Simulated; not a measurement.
# F12Sb2Ba, PBE: a self-consistent calculation at fixed positions

Program: an electronic-structure code (development build), plane waves with its own PAW datasets. The cell is disordered. It was generated, and needn't be a real material.

## Input

Lengths are in Å, energies in eV and positions fractional. Keys for the starting density, mixing and convergence are left out.

```yaml
crystal:
  lattice:
    - [6.587985, -0.451515, -0.504254]
    - [0.216146, 5.43129, 0.711793]
    - [0.698892, -0.853432, 5.295089]
  atoms:
    - { symbol: F, position: [0.473885, 0.954271, 0.94762] }
    - { symbol: Sb, position: [0.821022, 0.719563, 0.089419] }
    - { symbol: Sb, position: [0.374935, 0.431424, 0.915311] }
    - { symbol: F, position: [0.840304, 0.294844, 0.201148] }
    - { symbol: F, position: [0.467793, 0.639906, 0.535244] }
    - { symbol: F, position: [0.575783, 0.133982, 0.680337] }
    - { symbol: F, position: [0.798816, 0.95959, 0.723869] }
    - { symbol: F, position: [0.726282, 0.310655, 0.902618] }
    - { symbol: F, position: [0.472455, 0.723657, 0.215208] }
    - { symbol: F, position: [0.156438, 0.843567, 0.92363] }
    - { symbol: F, position: [0.64439, 0.373917, 0.443659] }
    - { symbol: F, position: [0.733818, 0.049901, 0.402504] }
    - { symbol: F, position: [0.12616, 0.562672, 0.234789] }
    - { symbol: Ba, position: [0.184834, 0.071278, 0.428791] }
    - { symbol: F, position: [0.987911, 0.409722, 0.807792] }
kpoints:
  mp_grid: { grid: [3, 4, 4], shift: [0.0, 0.5, 0.0] }
magnetization:
  spin_polarized: false
scf:
  occupations: { method: fermi_dirac }
  lower_state_search: "off"
hamiltonian:
  pseudopotentials: { kind: paw }
  xc: pbe
basis:
  ecutwfc: 420
```

## Result

- Free energy: -28598.1175 eV per cell, -1906.5412 eV per atom (its zero depends on the PAW datasets)
- Energy extrapolated to zero smearing: -28597.9647 eV per cell
- Valence electrons: 124
- k-points at the start of the run: 24
- Spin: not polarised

Electrons near each atom are the smooth valence density's integral over a sphere (radii in Å: F 0.96, Sb 1.40, Ba 1.40). The spheres may overlap, only waves up to 11 Å⁻¹ are summed, and the values aren't ionic charges.

| Atom | Electrons |
|---|---|
| F 1 | 6.56 |
| Sb 2 | 12.55 |
| Sb 3 | 12.58 |
| F 4 | 6.59 |
| F 5 | 6.58 |
| F 6 | 6.57 |
| F 7 | 6.62 |
| F 8 | 6.60 |
| F 9 | 6.64 |
| F 10 | 6.65 |
| F 11 | 6.54 |
| F 12 | 6.59 |
| F 13 | 6.67 |
| Ba 14 | 7.26 |
| F 15 | 6.62 |

Long-wave Fourier components of the smooth valence density, as the integral over the cell of the density times exp(-iG·r), in electrons:

| h k l | d, Å | Re | Im |
|---|---|---|---|
| 1 0 0 | 6.604 | -11.1 | 15.6 |
| 0 1 0 | 5.477 | -6.13 | -0.34 |
| 0 0 1 | 5.396 | 16.6 | 0.57 |
| 1 0 1 | 4.316 | 8.55 | -10.5 |
| 1 -1 0 | 4.294 | -10.9 | 7.00 |
| 1 1 0 | 4.142 | 9.46 | 8.46 |
| 1 0 -1 | 4.054 | 3.99 | 2.45 |
| 0 1 -1 | 3.886 | -21.2 | 2.92 |
| 0 1 1 | 3.803 | 1.94 | 16.0 |
| 1 -1 1 | 3.460 | -0.61 | -7.24 |
| 1 1 1 | 3.324 | -21.2 | 3.61 |
| 2 0 0 | 3.302 | -5.28 | 5.02 |
| 1 -1 -1 | 3.268 | -4.34 | -6.67 |
| 1 1 -1 | 3.249 | 0.65 | 2.39 |

This state isn't known to be the ground state.
